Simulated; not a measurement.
# Fe2V4O8, a composed functional: a self-consistent calculation at fixed positions

Program: an electronic-structure code (development build), plane waves with its own PAW datasets. The cell is a slab in vacuum. It was generated, and needn't be a real material.

## Input

Lengths are in Å, energies in eV and positions fractional. Keys for the starting density, mixing and convergence are left out.

```yaml
crystal:
  lattice:
    - [5.88803, 0.0, 0.0]
    - [2.781771, -5.006905, 0.0]
    - [0.0, 0.0, 12.993046]
  atoms:
    - { symbol: Fe, position: [0.766748, 0.609269, 0.349711] }
    - { symbol: Fe, position: [0.050605, 0.010025, 0.26923] }
    - { symbol: V, position: [0.411115, 0.298978, 0.297913] }
    - { symbol: V, position: [0.524108, 0.510073, 0.115079] }
    - { symbol: V, position: [0.044978, 0.477031, 0.116891] }
    - { symbol: V, position: [0.531916, 0.01448, 0.117738] }
    - { symbol: O, position: [0.36978, 0.349242, 0.041911] }
    - { symbol: O, position: [0.841824, 0.850759, 0.030663] }
    - { symbol: O, position: [0.685497, 0.186875, 0.205418] }
    - { symbol: O, position: [0.845704, 0.379932, 0.033305] }
    - { symbol: O, position: [0.268342, 0.162227, 0.202937] }
    - { symbol: O, position: [0.730545, 0.678787, 0.192391] }
    - { symbol: O, position: [0.229654, 0.62289, 0.201163] }
    - { symbol: O, position: [0.387512, 0.849723, 0.027406] }
kpoints:
  mp_grid: { grid: [4, 4, 1], shift: [0.5, 0.5, 0.0] }
magnetization:
  spin_polarized: false
scf:
  occupations: { method: fermi_dirac, width: 0.1057 }
  lower_state_search: "off"
hamiltonian:
  pseudopotentials: { kind: paw }
  xc: { exchange: r2scan, correlation: pbesol }
basis:
  ecutwfc: 500
```

## Result

- Free energy: -25214.1596 eV per cell, -1801.0114 eV per atom (its zero depends on the PAW datasets)
- Energy extrapolated to zero smearing: -25213.8893 eV per cell
- Valence electrons: 132
- k-points at the start of the run: 8
- Spin: not polarised

Electrons near each atom are the smooth valence density's integral over a sphere (radii in Å: Fe 1.40, V 1.40, O 0.95). The spheres may overlap, only waves up to 11 Å⁻¹ are summed, and the values aren't ionic charges.

| Atom | Electrons |
|---|---|
| Fe 1 | 15.01 |
| Fe 2 | 15.24 |
| V 3 | 12.57 |
| V 4 | 13.10 |
| V 5 | 13.07 |
| V 6 | 13.64 |
| O 7 | 5.77 |
| O 8 | 5.50 |
| O 9 | 5.82 |
| O 10 | 5.59 |
| O 11 | 5.94 |
| O 12 | 5.79 |
| O 13 | 5.80 |
| O 14 | 5.53 |

Long-wave Fourier components of the smooth valence density, as the integral over the cell of the density times exp(-iG·r), in electrons:

| h k l | d, Å | Re | Im |
|---|---|---|---|
| 0 0 1 | 12.993 | 43.9 | -92.6 |
| 0 0 2 | 6.497 | -22.2 | -32.4 |
| 1 0 0 | 5.147 | -9.53 | 5.84 |
| 0 1 0 | 5.007 | -12.4 | -4.21 |
| 1 1 0 | 5.003 | -14.0 | 0.24 |
| 1 0 1 | 4.785 | -8.36 | 0.78 |
| 1 0 -1 | 4.785 | -11.9 | -7.96 |
| 0 1 1 | 4.672 | -9.26 | 4.08 |
| 0 1 -1 | 4.672 | 2.43 | -8.75 |
| 1 1 1 | 4.669 | -3.55 | 12.3 |
| 1 1 -1 | 4.669 | -6.58 | -2.09 |
| 0 0 3 | 4.331 | 7.96 | -9.31 |
| 1 0 2 | 4.034 | -13.2 | 17.9 |
| 1 0 -2 | 4.034 | 1.41 | -5.39 |

This state isn't known to be the ground state. Spin polarisation was switched off, and a magnetic state may lie much lower.
